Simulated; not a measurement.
# S6Tl6B2, PBE: a self-consistent calculation at fixed positions

Program: an electronic-structure code (development build), plane waves with its own PAW datasets. The cell is a slab in vacuum. It was generated, and needn't be a real material.

## Input

Lengths are in Å, energies in eV and positions fractional. Keys for the starting density, mixing and convergence are left out.

```yaml
crystal:
  lattice:
    - [9.459019, 0.0, 0.0]
    - [0.24871, -5.569826, 0.0]
    - [0.0, 0.0, 17.235544]
  atoms:
    - { symbol: S, position: [0.251132, 0.665985, 0.02507] }
    - { symbol: S, position: [0.755281, 0.291147, 0.063624] }
    - { symbol: Tl, position: [0.560241, 0.554046, 0.363805] }
    - { symbol: Tl, position: [0.055956, 0.194811, 0.10975] }
    - { symbol: Tl, position: [0.444659, 0.213226, 0.11151] }
    - { symbol: Tl, position: [0.947645, 0.534917, 0.364908] }
    - { symbol: B, position: [0.253962, 0.214606, 0.330551] }
    - { symbol: B, position: [0.756625, 0.550871, 0.142526] }
    - { symbol: S, position: [0.090477, 0.085403, 0.301775] }
    - { symbol: S, position: [0.589099, 0.67571, 0.171858] }
    - { symbol: S, position: [0.920322, 0.660836, 0.17342] }
    - { symbol: S, position: [0.419625, 0.108671, 0.303238] }
    - { symbol: Tl, position: [0.255669, 0.716899, 0.225] }
    - { symbol: Tl, position: [0.747977, 0.082509, 0.248894] }
kpoints:
  mp_grid: { grid: [2, 3, 1], shift: [0.0, 0.5, 0.0] }
magnetization:
  spin_polarized: false
scf:
  occupations: { method: methfessel_paxton, width: 0.1958 }
  lower_state_search: "off"
hamiltonian:
  pseudopotentials: { kind: paw }
  xc: pbe
basis:
  ecutwfc: 420
```

## Result

- Free energy: -74389.1950 eV per cell, -5313.5139 eV per atom (its zero depends on the PAW datasets)
- Energy extrapolated to zero smearing: -74389.1913 eV per cell
- Valence electrons: 120
- k-points at the start of the run: 4
- Spin: not polarised

Electrons near each atom are the smooth valence density's integral over a sphere (radii in Å: S 1.32, Tl 1.40, B 1.15). The spheres may overlap, only waves up to 11 Å⁻¹ are summed, and the values aren't ionic charges.

| Atom | Electrons |
|---|---|
| S 1 | 4.90 |
| S 2 | 5.22 |
| Tl 3 | 11.12 |
| Tl 4 | 11.13 |
| Tl 5 | 11.12 |
| Tl 6 | 11.12 |
| B 7 | 3.05 |
| B 8 | 3.24 |
| S 9 | 5.42 |
| S 10 | 5.44 |
| S 11 | 5.45 |
| S 12 | 5.50 |
| Tl 13 | 11.15 |
| Tl 14 | 11.15 |

Long-wave Fourier components of the smooth valence density, as its integral over the cell times exp(-iG·r), in electrons:

| h k l | d, Å | Re | Im |
|---|---|---|---|
| 0 0 1 | 17.235 | 18.5 | -90.0 |
| 1 0 0 | 9.450 | -0.19 | -0.13 |
| 0 0 2 | 8.618 | -29.7 | -12.0 |
| 1 0 1 | 8.286 | 1.89 | -5.84 |
| 1 0 -1 | 8.286 | -1.56 | -6.74 |
| 1 0 2 | 6.367 | -3.34 | -2.50 |
| 1 0 -2 | 6.367 | 5.08 | -2.28 |
| 0 0 3 | 5.745 | 7.09 | -11.3 |
| 0 1 0 | 5.570 | -9.49 | -8.27 |
| 0 1 1 | 5.300 | 3.61 | -7.05 |
| 0 1 -1 | 5.300 | 11.3 | -13.5 |
| 1 0 3 | 4.909 | 1.86 | -2.26 |
| 1 0 -3 | 4.909 | -1.71 | -0.50 |
| 1 1 0 | 4.895 | 5.32 | -5.79 |

This state isn't known to be the ground state.
